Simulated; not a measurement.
# Cu2Cr2S4, r2SCAN: a self-consistent calculation at fixed positions

Program: an electronic-structure code (development build), plane waves with its own PAW datasets. The cell matches entry 9012113 of the Crystallography Open Database, at 1.040 times its volume per atom.

## Input

Lengths are in Å, energies in eV and positions fractional. Keys for the starting density, mixing and convergence are left out.

```yaml
crystal:
  lattice:
    - [1.76328527, 1.0180374, 6.31355608]
    - [-1.76328527, 1.0180374, 6.31355608]
    - [0.0, -4.07212935, 12.62711215]
  atoms:
    - { symbol: Cu, position: [0.1481, 0.1481, 0.07405] }
    - { symbol: Cu, position: [0.1481, 0.1481, 0.57405] }
    - { symbol: Cr, position: [0.0, 0.0, 0.0] }
    - { symbol: Cr, position: [0.0, 0.0, 0.5] }
    - { symbol: S, position: [0.2657, 0.2657, 0.13285] }
    - { symbol: S, position: [0.2657, 0.2657, 0.63285] }
    - { symbol: S, position: [0.7425, 0.7425, 0.37125] }
    - { symbol: S, position: [0.7425, 0.7425, 0.87125] }
kpoints:
  mp_grid: { grid: [6, 6, 3], shift: [0.0, 0.0, 0.0] }
magnetization:
  spin_polarized: true
scf:
  occupations: { method: fermi_dirac, width: 0.0684 }
hamiltonian:
  pseudopotentials: { kind: paw }
  xc: r2scan
basis:
  ecutwfc: 500
```

## Result

- Free energy: -23657.1876 eV per cell, -2957.1484 eV per atom (its zero depends on the PAW datasets)
- Energy extrapolated to zero smearing: -23657.1874 eV per cell
- Valence electrons: 90
- k-points at the start of the run: 34
- Spin: collinear
- Total spin moment of the cell: about 6.0 μB

Electrons near each atom are the smooth valence density's integral over a sphere (radii in Å: Cu 1.40, Cr 1.40, S 1.32). The spheres may overlap, only waves up to 11 Å⁻¹ are summed, and the values aren't ionic charges. The spin moments are the program's own, from other spheres that don't overlap.

| Atom | Electrons | Spin moment, μB |
|---|---|---|
| Cu 1 | 18.53 | -0.01 |
| Cu 2 | 18.53 | -0.01 |
| Cr 3 | 13.29 | 2.80 |
| Cr 4 | 13.29 | 2.80 |
| S 5 | 5.50 | -0.08 |
| S 6 | 5.50 | -0.08 |
| S 7 | 5.50 | -0.03 |
| S 8 | 5.50 | -0.03 |

Long-wave Fourier components of the smooth valence density, as its integral over the cell times exp(-iG·r), in electrons:

| h k l | d, Å | Re | Im |
|---|---|---|---|
| 1 1 2 | 6.314 | -3.93 | -12.4 |
| 2 2 4 | 3.157 | 31.8 | 20.8 |
| 0 0 2 | 3.015 | 35.4 | -23.4 |
| 0 1 0 | 3.015 | 35.4 | -23.4 |
| 1 0 0 | 3.015 | 35.4 | -23.4 |
| 1 1 0 | 2.907 | 0.21 | -27.0 |
| 1 0 2 | 2.907 | 0.21 | -27.0 |
| 0 1 2 | 2.907 | 0.21 | -27.0 |
| 1 1 4 | 2.567 | 1.35 | 14.1 |
| 1 2 2 | 2.567 | 1.35 | 14.1 |
| 2 1 2 | 2.567 | 1.35 | 14.1 |
| 2 2 2 | 2.378 | 11.9 | 26.1 |
| 1 2 4 | 2.378 | 11.9 | 26.1 |
| 2 1 4 | 2.378 | 11.9 | 26.1 |

This state isn't known to be the ground state.
